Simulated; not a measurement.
# SSb, r2SCAN: a self-consistent calculation at fixed positions

Program: an electronic-structure code (development build), plane waves with its own PAW datasets. The cell is a known structure type with other elements put in, at an estimated volume. It was generated, and needn't be a real material.

## Input

Lengths are in Å, energies in eV and positions fractional. Keys for the starting density, mixing and convergence are left out.

```yaml
crystal:
  lattice:
    - [0.0, 2.983388, 2.983388]
    - [2.983388, 0.0, 2.983388]
    - [2.983388, 2.983388, 0.0]
  atoms:
    - { symbol: S, position: [0.0, 0.0, 0.0] }
    - { symbol: Sb, position: [0.5, 0.5, 0.5] }
kpoints:
  mp_grid: { grid: [5, 5, 5], shift: [0.0, 0.0, 0.0] }
magnetization:
  spin_polarized: false
scf:
  occupations: { method: fermi_dirac, width: 0.0137 }
  lower_state_search: "off"
hamiltonian:
  pseudopotentials: { kind: paw }
  xc: r2scan
basis:
  ecutwfc: 500
```

## Result

- Free energy: -7404.4694 eV per cell, -3702.2347 eV per atom (its zero depends on the PAW datasets)
- Energy extrapolated to zero smearing: -7404.4673 eV per cell
- Valence electrons: 21
- k-points at the start of the run: 10
- Spin: not polarised

Electrons near each atom are the smooth valence density's integral over a sphere (radii in Å: S 1.32, Sb 1.40). The spheres may overlap, only waves up to 11 Å⁻¹ are summed, and the values aren't ionic charges.

| Atom | Electrons |
|---|---|
| S 1 | 5.09 |
| Sb 2 | 12.80 |

Long-wave Fourier components of the smooth valence density, as its integral over the cell times exp(-iG·r), in electrons:

| h k l | d, Å | Re | Im |
|---|---|---|---|
| 1 1 1 | 3.445 | -6.57 | 0.00 |
| 0 0 1 | 3.445 | -6.57 | 0.00 |
| 0 1 0 | 3.445 | -6.57 | 0.00 |
| 1 0 0 | 3.445 | -6.57 | 0.00 |
| 0 1 1 | 2.983 | 11.3 | 0.00 |
| 1 0 1 | 2.983 | 11.3 | 0.00 |
| 1 1 0 | 2.983 | 11.3 | 0.00 |
| 1 1 2 | 2.110 | 7.20 | 0.00 |
| 1 2 1 | 2.110 | 7.20 | 0.00 |
| 1 -1 0 | 2.110 | 7.20 | 0.00 |
| 2 1 1 | 2.110 | 7.20 | 0.00 |
| 0 1 -1 | 2.110 | 7.20 | 0.00 |
| 1 0 -1 | 2.110 | 7.20 | 0.00 |
| 1 2 0 | 1.799 | -4.78 | 0.00 |

This state isn't known to be the ground state.
